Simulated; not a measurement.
# Tl2La2, a composed functional: a self-consistent calculation at fixed positions

Program: an electronic-structure code (development build), plane waves with its own PAW datasets. The cell is a known structure type with other elements put in, then strained and with its atoms displaced. It was generated, and needn't be a real material.

## Input

Lengths are in Å, energies in eV and positions fractional. Keys for the starting density, mixing and convergence are left out.

```yaml
crystal:
  lattice:
    - [-0.041109, 3.867903, 3.774476]
    - [3.839803, -0.155051, 3.888418]
    - [3.799492, 3.941535, -0.11474]
  atoms:
    - { symbol: Tl, position: [0.509523, 0.504149, 0.481208] }
    - { symbol: Tl, position: [0.759469, 0.757965, 0.736824] }
    - { symbol: La, position: [0.051254, 0.982511, 0.018532] }
    - { symbol: La, position: [0.228389, 0.24144, 0.297695] }
kpoints:
  mp_grid: { grid: [4, 4, 4], shift: [0.5, 0.5, 0.5] }
magnetization:
  spin_polarized: false
scf:
  occupations: { method: fermi_dirac, width: 0.0294 }
  lower_state_search: "off"
hamiltonian:
  pseudopotentials: { kind: paw }
  xc: { exchange: b88, correlation: lda }
basis:
  ecutwfc: 420
```

## Result

- Free energy: -35843.8508 eV per cell, -8960.9627 eV per atom (its zero depends on the PAW datasets)
- Energy extrapolated to zero smearing: -35843.8399 eV per cell
- Valence electrons: 48
- k-points at the start of the run: 32
- Spin: not polarised

Electrons near each atom are the smooth valence density's integral over a sphere (radii in Å: Tl 1.40, La 1.40). The spheres may overlap, only waves up to 11 Å⁻¹ are summed, and the values aren't ionic charges.

| Atom | Electrons |
|---|---|
| Tl 1 | 11.42 |
| Tl 2 | 11.42 |
| La 3 | 8.40 |
| La 4 | 8.41 |

Long-wave Fourier components of the smooth valence density, as its integral over the cell times exp(-iG·r), in electrons:

| h k l | d, Å | Re | Im |
|---|---|---|---|
| 0 1 0 | 4.622 | -2.07 | 3.92 |
| 0 0 1 | 4.559 | -5.75 | 1.26 |
| 1 0 0 | 4.450 | -1.75 | 1.39 |
| 1 1 1 | 4.388 | -2.88 | -5.47 |
| 1 0 1 | 3.977 | -0.51 | -1.29 |
| 1 1 0 | 3.884 | -0.02 | -2.18 |
| 0 1 1 | 3.840 | 0.15 | 1.88 |
| 0 1 -1 | 2.863 | 20.1 | 0.30 |
| 1 -1 0 | 2.791 | 19.5 | -1.47 |
| 1 1 2 | 2.734 | 18.4 | -1.50 |
| 1 0 -1 | 2.732 | 18.6 | -1.22 |
| 1 2 1 | 2.729 | 18.9 | -1.35 |
| 2 1 1 | 2.701 | 18.1 | -2.62 |
| 1 -1 1 | 2.438 | -3.99 | 0.92 |

This state isn't known to be the ground state.
